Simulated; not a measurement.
# Pb4Te4Au6, r2SCAN: a self-consistent calculation at fixed positions

Program: an electronic-structure code (development build), plane waves with its own PAW datasets. The cell is a known structure type with other elements put in, at an estimated volume. It was generated, and needn't be a real material.

## Input

Lengths are in Å, energies in eV and positions fractional. Keys for the starting density, mixing and convergence are left out.

```yaml
crystal:
  lattice:
    - [8.690132, 0.0, 0.0]
    - [0.0, 6.001032, 0.0]
    - [0.0, 0.0, 6.384251]
  atoms:
    - { symbol: Pb, position: [0.25, 0.75, 0.8069] }
    - { symbol: Pb, position: [0.75, 0.25, 0.1931] }
    - { symbol: Pb, position: [0.25, 0.25, 0.2571] }
    - { symbol: Pb, position: [0.75, 0.75, 0.7429] }
    - { symbol: Te, position: [0.9558, 0.25, 0.6656] }
    - { symbol: Te, position: [0.5442, 0.25, 0.6656] }
    - { symbol: Te, position: [0.4558, 0.75, 0.3344] }
    - { symbol: Te, position: [0.0442, 0.75, 0.3344] }
    - { symbol: Au, position: [0.25, 0.25, 0.7826] }
    - { symbol: Au, position: [0.75, 0.75, 0.2174] }
    - { symbol: Au, position: [0.0, 0.0, 0.0] }
    - { symbol: Au, position: [0.5, 0.5, 0.0] }
    - { symbol: Au, position: [0.5, 0.0, 0.0] }
    - { symbol: Au, position: [0.0, 0.5, 0.0] }
kpoints:
  mp_grid: { grid: [2, 3, 3], shift: [0.5, 0.5, 0.5] }
magnetization:
  spin_polarized: false
scf:
  occupations: { method: gaussian, width: 0.0755 }
  lower_state_search: "off"
hamiltonian:
  pseudopotentials: { kind: paw }
  xc: r2scan
basis:
  ecutwfc: 500
```

## Result

- Free energy: -154642.9513 eV per cell, -11045.9251 eV per atom (its zero depends on the PAW datasets)
- Energy extrapolated to zero smearing: -154642.9341 eV per cell
- Valence electrons: 234
- k-points at the start of the run: 4
- Spin: not polarised

Electrons near each atom are the smooth valence density's integral over a sphere (radii in Å: Pb 1.40, Te 1.40, Au 1.40). The spheres may overlap, only waves up to 11 Å⁻¹ are summed, and the values aren't ionic charges.

| Atom | Electrons |
|---|---|
| Pb 1 | 12.06 |
| Pb 2 | 12.06 |
| Pb 3 | 11.94 |
| Pb 4 | 11.94 |
| Te 5 | 14.19 |
| Te 6 | 14.19 |
| Te 7 | 14.19 |
| Te 8 | 14.19 |
| Au 9 | 17.98 |
| Au 10 | 17.98 |
| Au 11 | 18.04 |
| Au 12 | 18.04 |
| Au 13 | 18.04 |
| Au 14 | 18.04 |

Long-wave Fourier components of the smooth valence density, as its integral over the cell times exp(-iG·r), in electrons:

| h k l | d, Å | Re | Im |
|---|---|---|---|
| 0 0 1 | 6.384 | 53.6 | 0.00 |
| 1 0 1 | 5.145 | 17.7 | 0.00 |
| 1 0 -1 | 5.145 | -17.7 | 0.00 |
| 1 1 0 | 4.938 | -17.3 | 0.00 |
| 1 -1 0 | 4.938 | 17.3 | 0.00 |
| 0 1 1 | 4.373 | 32.0 | 0.00 |
| 0 1 -1 | 4.373 | -32.0 | 0.00 |
| 2 0 0 | 4.345 | 30.5 | 0.00 |
| 1 1 1 | 3.906 | -4.66 | 0.00 |
| 1 1 -1 | 3.906 | -4.66 | 0.00 |
| 1 -1 1 | 3.906 | 4.66 | 0.00 |
| 1 -1 -1 | 3.906 | 4.66 | 0.00 |
| 2 0 1 | 3.592 | 24.4 | 0.00 |
| 2 0 -1 | 3.592 | 24.4 | 0.00 |

This state isn't known to be the ground state.
